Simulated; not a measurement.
# P12Yb4, PBE: a self-consistent calculation at fixed positions

Program: an electronic-structure code (development build), plane waves with its own PAW datasets. The cell is a known structure type with other elements put in, then strained and with its atoms displaced. It was generated, and needn't be a real material.

## Input

Lengths are in Å, energies in eV and positions fractional. Keys for the starting density, mixing and convergence are left out.

```yaml
crystal:
  lattice:
    - [6.936622, 0.005121, 0.166931]
    - [0.005587, 7.253807, -0.067533]
    - [0.118956, -0.044103, 4.810467]
  atoms:
    - { symbol: P, position: [0.04412, 0.278223, 0.911529] }
    - { symbol: P, position: [0.472423, 0.761494, 0.4109] }
    - { symbol: P, position: [0.508404, 0.2309, 0.595392] }
    - { symbol: P, position: [0.012131, 0.746681, 0.063542] }
    - { symbol: P, position: [0.155974, 0.043305, 0.33295] }
    - { symbol: P, position: [0.343496, 0.945155, 0.914282] }
    - { symbol: P, position: [0.671667, 0.399744, 0.158511] }
    - { symbol: P, position: [0.827466, 0.572646, 0.623676] }
    - { symbol: P, position: [0.824644, 0.948896, 0.634756] }
    - { symbol: P, position: [0.693467, 0.062737, 0.129853] }
    - { symbol: P, position: [0.309244, 0.543287, 0.825971] }
    - { symbol: P, position: [0.172765, 0.433554, 0.32778] }
    - { symbol: Yb, position: [0.373419, 0.25067, 0.063658] }
    - { symbol: Yb, position: [0.121426, 0.736085, 0.534314] }
    - { symbol: Yb, position: [0.920665, 0.235937, 0.494873] }
    - { symbol: Yb, position: [0.613166, 0.764862, 0.893132] }
kpoints:
  mp_grid: { grid: [3, 3, 4], shift: [0.5, 0.0, 0.0] }
magnetization:
  spin_polarized: false
scf:
  occupations: { method: cold, width: 0.1339 }
  lower_state_search: "off"
hamiltonian:
  pseudopotentials: { kind: paw }
  xc: pbe
basis:
  ecutwfc: 420
```

## Result

- Free energy: -64237.5568 eV per cell, -4014.8473 eV per atom (its zero depends on the PAW datasets)
- Energy extrapolated to zero smearing: -64237.5577 eV per cell
- Valence electrons: 156
- k-points at the start of the run: 19
- Spin: not polarised

Electrons near each atom are the smooth valence density's integral over a sphere (radii in Å: P 1.39, Yb 1.40). The spheres may overlap, only waves up to 11 Å⁻¹ are summed, and the values aren't ionic charges.

| Atom | Electrons |
|---|---|
| P 1 | 4.82 |
| P 2 | 4.52 |
| P 3 | 4.47 |
| P 4 | 4.52 |
| P 5 | 4.96 |
| P 6 | 4.87 |
| P 7 | 4.51 |
| P 8 | 4.70 |
| P 9 | 4.90 |
| P 10 | 4.59 |
| P 11 | 4.68 |
| P 12 | 5.04 |
| Yb 13 | 23.32 |
| Yb 14 | 23.09 |
| Yb 15 | 23.22 |
| Yb 16 | 23.02 |

Long-wave Fourier components of the smooth valence density, as its integral over the cell times exp(-iG·r), in electrons:

| h k l | d, Å | Re | Im |
|---|---|---|---|
| 0 1 0 | 7.253 | 2.78 | -1.22 |
| 1 0 0 | 6.930 | 3.90 | -7.55 |
| 1 1 0 | 5.016 | -5.89 | 1.08 |
| 1 -1 0 | 5.005 | 1.12 | 8.36 |
| 0 0 1 | 4.806 | -4.63 | 7.47 |
| 1 0 1 | 4.043 | -61.3 | -2.48 |
| 0 1 -1 | 4.041 | 26.7 | -2.93 |
| 0 1 1 | 3.972 | -22.9 | -3.45 |
| 1 0 -1 | 3.862 | -39.9 | 0.89 |
| 0 2 0 | 3.626 | -68.0 | -1.37 |
| 1 -1 1 | 3.553 | 25.2 | -5.64 |
| 1 1 1 | 3.510 | -33.0 | 0.65 |
| 2 0 0 | 3.465 | 11.1 | -3.60 |
| 1 1 -1 | 3.432 | -47.8 | 6.07 |

This state isn't known to be the ground state.
